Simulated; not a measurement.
# LaI2, r2SCAN: a self-consistent calculation at fixed positions

Program: an electronic-structure code (development build), plane waves with its own PAW datasets. The cell is strained, with displaced atoms. It was generated, and needn't be a real material.

## Input

Lengths are in Å, energies in eV and positions fractional. Keys for the starting density, mixing and convergence are left out.

```yaml
crystal:
  lattice:
    - [0.011499, 3.96405, 0.110443]
    - [3.681214, 0.011499, -0.033023]
    - [1.90517, 1.791077, -6.793861]
  atoms:
    - { symbol: La, position: [0.998018, 0.006053, 0.004037] }
    - { symbol: I, position: [0.382902, 0.360739, 0.265773] }
    - { symbol: I, position: [0.649041, 0.664819, 0.72257] }
kpoints:
  mp_grid: { grid: [5, 5, 3], shift: [0.5, 0.5, 0.5] }
magnetization:
  spin_polarized: false
scf:
  occupations: { method: fermi_dirac }
  lower_state_search: "off"
hamiltonian:
  pseudopotentials: { kind: paw }
  xc: r2scan
basis:
  ecutwfc: 500
```

## Result

- Free energy: -21325.3808 eV per cell, -7108.4603 eV per atom (its zero depends on the PAW datasets)
- Energy extrapolated to zero smearing: -21325.3627 eV per cell
- Valence electrons: 45
- k-points at the start of the run: 38
- Spin: not polarised

Electrons near each atom are the smooth valence density's integral over a sphere (radii in Å: La 1.40, I 1.40). The spheres may overlap, only waves up to 11 Å⁻¹ are summed, and the values aren't ionic charges.

| Atom | Electrons |
|---|---|
| La 1 | 8.25 |
| I 2 | 15.21 |
| I 3 | 15.19 |

Long-wave Fourier components of the smooth valence density, as its integral over the cell times exp(-iG·r), in electrons:

| h k l | d, Å | Re | Im |
|---|---|---|---|
| 0 0 1 | 6.824 | 4.62 | -0.36 |
| 1 0 0 | 3.861 | -10.6 | 1.73 |
| 1 0 1 | 3.746 | -9.95 | 0.92 |
| 0 1 1 | 3.570 | -11.9 | 0.42 |
| 0 1 0 | 3.538 | -8.28 | 0.88 |
| 0 0 2 | 3.412 | -16.6 | -1.86 |
| 1 0 -1 | 3.074 | 21.2 | -2.17 |
| 1 0 2 | 2.906 | 20.4 | -0.60 |
| 0 1 2 | 2.887 | 18.8 | -0.43 |
| 0 1 -1 | 2.837 | 20.5 | -2.03 |
| 1 1 1 | 2.705 | 21.2 | -2.78 |
| 1 -1 0 | 2.687 | 21.2 | -0.20 |
| 1 -1 -1 | 2.545 | 2.51 | 0.22 |
| 1 1 0 | 2.537 | -0.90 | 0.60 |

This state isn't known to be the ground state.
